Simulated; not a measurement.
# Cd4Br8, PBE: a self-consistent calculation at fixed positions

Program: an electronic-structure code (development build), plane waves with its own PAW datasets. The cell is strained, with displaced atoms. It was generated, and needn't be a real material.

## Input

Lengths are in Å, energies in eV and positions fractional. Keys for the starting density, mixing and convergence are left out.

```yaml
crystal:
  lattice:
    - [3.94961, 6.745005, -0.080054]
    - [-3.838478, 6.680843, -0.213245]
    - [0.086401, -2.371034, 6.222367]
  atoms:
    - { symbol: Cd, position: [0.993979, 0.991725, 0.998248] }
    - { symbol: Cd, position: [0.003234, 0.505323, 0.999656] }
    - { symbol: Cd, position: [0.489844, 0.004211, 0.99276] }
    - { symbol: Cd, position: [0.49702, 0.501573, 0.000212] }
    - { symbol: Br, position: [0.129948, 0.120106, 0.740106] }
    - { symbol: Br, position: [0.138788, 0.614814, 0.763572] }
    - { symbol: Br, position: [0.629442, 0.129256, 0.742079] }
    - { symbol: Br, position: [0.618743, 0.625496, 0.750368] }
    - { symbol: Br, position: [0.3698, 0.37244, 0.250766] }
    - { symbol: Br, position: [0.379395, 0.872281, 0.255555] }
    - { symbol: Br, position: [0.879524, 0.37018, 0.255618] }
    - { symbol: Br, position: [0.868858, 0.872417, 0.253644] }
kpoints:
  mp_grid: { grid: [3, 3, 3], shift: [0.5, 0.0, 0.0] }
magnetization:
  spin_polarized: false
scf:
  occupations: { method: fermi_dirac }
  lower_state_search: "off"
hamiltonian:
  pseudopotentials: { kind: paw }
  xc: pbe
basis:
  ecutwfc: 420
```

## Result

- Free energy: -55292.8987 eV per cell, -4607.7416 eV per atom (its zero depends on the PAW datasets)
- Energy extrapolated to zero smearing: -55292.8987 eV per cell
- Valence electrons: 136
- k-points at the start of the run: 14
- Spin: not polarised

Electrons near each atom are the smooth valence density's integral over a sphere (radii in Å: Cd 1.40, Br 1.40). The spheres may overlap, only waves up to 11 Å⁻¹ are summed, and the values aren't ionic charges.

| Atom | Electrons |
|---|---|
| Cd 1 | 18.65 |
| Cd 2 | 18.68 |
| Cd 3 | 18.68 |
| Cd 4 | 18.71 |
| Br 5 | 6.11 |
| Br 6 | 6.16 |
| Br 7 | 6.11 |
| Br 8 | 6.12 |
| Br 9 | 6.13 |
| Br 10 | 6.11 |
| Br 11 | 6.10 |
| Br 12 | 6.12 |

Long-wave Fourier components of the smooth valence density, as its integral over the cell times exp(-iG·r), in electrons:

| h k l | d, Å | Re | Im |
|---|---|---|---|
| 1 0 0 | 6.683 | -0.56 | -1.67 |
| 0 1 0 | 6.517 | -0.18 | 0.93 |
| 1 1 0 | 6.219 | -0.03 | 1.96 |
| 0 0 1 | 6.166 | 70.6 | 0.95 |
| 1 1 -1 | 5.547 | -0.04 | 2.20 |
| 0 1 -1 | 5.091 | -1.05 | 1.09 |
| 1 0 -1 | 4.981 | -0.29 | -0.44 |
| 1 0 1 | 4.186 | 0.59 | -2.26 |
| 0 1 1 | 4.045 | -0.55 | 2.31 |
| 1 -1 0 | 3.892 | 0.10 | -0.23 |
| 2 1 -1 | 3.747 | 0.79 | 4.07 |
| 1 2 -1 | 3.732 | -0.56 | 0.47 |
| 1 1 1 | 3.732 | 0.02 | 2.62 |
| 2 1 0 | 3.703 | -0.39 | 4.36 |

This state isn't known to be the ground state.
